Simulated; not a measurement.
# Zn2CaPb2, PBE: a self-consistent calculation at fixed positions

Program: an electronic-structure code (development build), plane waves with its own PAW datasets. The cell is a known structure type with other elements put in, then strained and with its atoms displaced. It was generated, and needn't be a real material.

## Input

Lengths are in Å, energies in eV and positions fractional. Keys for the starting density, mixing and convergence are left out.

```yaml
crystal:
  lattice:
    - [4.420469, -0.027768, -0.051069]
    - [-2.234283, 3.924865, 0.028903]
    - [-0.085832, 0.006536, 7.520807]
  atoms:
    - { symbol: Zn, position: [0.331661, 0.656884, 0.609987] }
    - { symbol: Zn, position: [0.709786, 0.371407, 0.36411] }
    - { symbol: Ca, position: [0.998396, 0.979854, 0.967979] }
    - { symbol: Pb, position: [0.359615, 0.663348, 0.257755] }
    - { symbol: Pb, position: [0.635993, 0.311895, 0.762296] }
kpoints:
  mp_grid: { grid: [5, 5, 3], shift: [0.5, 0.5, 0.0] }
magnetization:
  spin_polarized: false
scf:
  occupations: { method: fermi_dirac }
  lower_state_search: "off"
hamiltonian:
  pseudopotentials: { kind: paw }
  xc: pbe
basis:
  ecutwfc: 420
```

## Result

- Free energy: -32267.4292 eV per cell, -6453.4858 eV per atom (its zero depends on the PAW datasets)
- Energy extrapolated to zero smearing: -32267.3765 eV per cell
- Valence electrons: 62
- k-points at the start of the run: 38
- Spin: not polarised

Electrons near each atom are the smooth valence density's integral over a sphere (radii in Å: Zn 1.40, Ca 1.40, Pb 1.40). The spheres may overlap, only waves up to 11 Å⁻¹ are summed, and the values aren't ionic charges.

| Atom | Electrons |
|---|---|
| Zn 1 | 11.18 |
| Zn 2 | 11.20 |
| Ca 3 | 8.48 |
| Pb 4 | 12.22 |
| Pb 5 | 12.19 |

Long-wave Fourier components of the smooth valence density, as its integral over the cell times exp(-iG·r), in electrons:

| h k l | d, Å | Re | Im |
|---|---|---|---|
| 0 0 1 | 7.519 | -7.01 | 0.45 |
| 0 1 0 | 3.911 | -13.6 | 1.26 |
| 1 -1 0 | 3.868 | -9.99 | 0.07 |
| 1 0 0 | 3.827 | -12.4 | 0.82 |
| 0 0 2 | 3.760 | -11.6 | 4.98 |
| 0 1 1 | 3.472 | 19.3 | 2.25 |
| 1 -1 -1 | 3.469 | 7.20 | -4.08 |
| 0 1 -1 | 3.467 | 8.57 | -5.70 |
| 1 0 -1 | 3.438 | 12.1 | 1.27 |
| 1 -1 1 | 3.411 | 16.8 | -1.62 |
| 1 0 1 | 3.385 | 9.31 | 1.15 |
| 1 -1 -2 | 2.725 | -4.43 | 0.60 |
| 0 1 2 | 2.712 | 22.9 | 3.15 |
| 0 1 -2 | 2.708 | -1.78 | 2.89 |

This state isn't known to be the ground state.
